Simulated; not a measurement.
# Sn4Sr2Sc2, PBEsol: a self-consistent calculation at fixed positions

Program: an electronic-structure code (development build), plane waves with its own PAW datasets. The cell is a known structure type with other elements put in, then strained and with its atoms displaced. It was generated, and needn't be a real material.

## Input

Lengths are in Å, energies in eV and positions fractional. Keys for the starting density, mixing and convergence are left out.

```yaml
crystal:
  lattice:
    - [4.749167, -0.000384, -0.006105]
    - [2.375405, -10.1539, 0.000144]
    - [0.006038, 0.001478, -4.698231]
  atoms:
    - { symbol: Sn, position: [0.03366, 0.916955, 0.749911] }
    - { symbol: Sn, position: [0.954792, 0.099773, 0.235386] }
    - { symbol: Sr, position: [0.399935, 0.218439, 0.773346] }
    - { symbol: Sr, position: [0.626351, 0.789026, 0.249102] }
    - { symbol: Sn, position: [0.760578, 0.492452, 0.743537] }
    - { symbol: Sn, position: [0.227863, 0.505643, 0.236192] }
    - { symbol: Sc, position: [0.189429, 0.659433, 0.735025] }
    - { symbol: Sc, position: [0.827825, 0.356194, 0.265108] }
kpoints:
  mp_grid: { grid: [4, 2, 4], shift: [0.5, 0.0, 0.0] }
magnetization:
  spin_polarized: false
scf:
  occupations: { method: fermi_dirac, width: 0.0283 }
  lower_state_search: "off"
hamiltonian:
  pseudopotentials: { kind: paw }
  xc: pbesol
basis:
  ecutwfc: 420
```

## Result

- Free energy: -35009.2362 eV per cell, -4376.1545 eV per atom (its zero depends on the PAW datasets)
- Energy extrapolated to zero smearing: -35009.2288 eV per cell
- Valence electrons: 98
- k-points at the start of the run: 16
- Spin: not polarised

Electrons near each atom are the smooth valence density's integral over a sphere (radii in Å: Sn 1.40, Sr 1.40, Sc 1.40). The spheres may overlap, only waves up to 11 Å⁻¹ are summed, and the values aren't ionic charges.

| Atom | Electrons |
|---|---|
| Sn 1 | 12.35 |
| Sn 2 | 12.35 |
| Sr 3 | 8.02 |
| Sr 4 | 8.01 |
| Sn 5 | 12.47 |
| Sn 6 | 12.46 |
| Sc 7 | 9.70 |
| Sc 8 | 9.82 |

Long-wave Fourier components of the smooth valence density, as its integral over the cell times exp(-iG·r), in electrons:

| h k l | d, Å | Re | Im |
|---|---|---|---|
| 0 1 0 | 10.154 | -12.2 | -0.84 |
| 0 2 0 | 5.077 | 13.0 | 0.50 |
| 0 0 1 | 4.698 | 0.94 | -0.02 |
| 1 1 0 | 4.625 | 16.7 | -0.11 |
| 1 0 0 | 4.624 | 20.1 | 1.33 |
| 0 1 -1 | 4.265 | 12.6 | -2.41 |
| 0 1 1 | 4.263 | -9.81 | -0.47 |
| 1 2 0 | 3.888 | 2.35 | 0.90 |
| 1 -1 0 | 3.888 | 1.10 | 0.83 |
| 0 2 -1 | 3.449 | 0.78 | -1.55 |
| 0 2 1 | 3.447 | -0.16 | -0.93 |
| 0 3 0 | 3.385 | -14.0 | -1.38 |
| 1 0 1 | 3.300 | 5.29 | -2.93 |
| 1 1 1 | 3.300 | -6.24 | 4.19 |

This state isn't known to be the ground state.
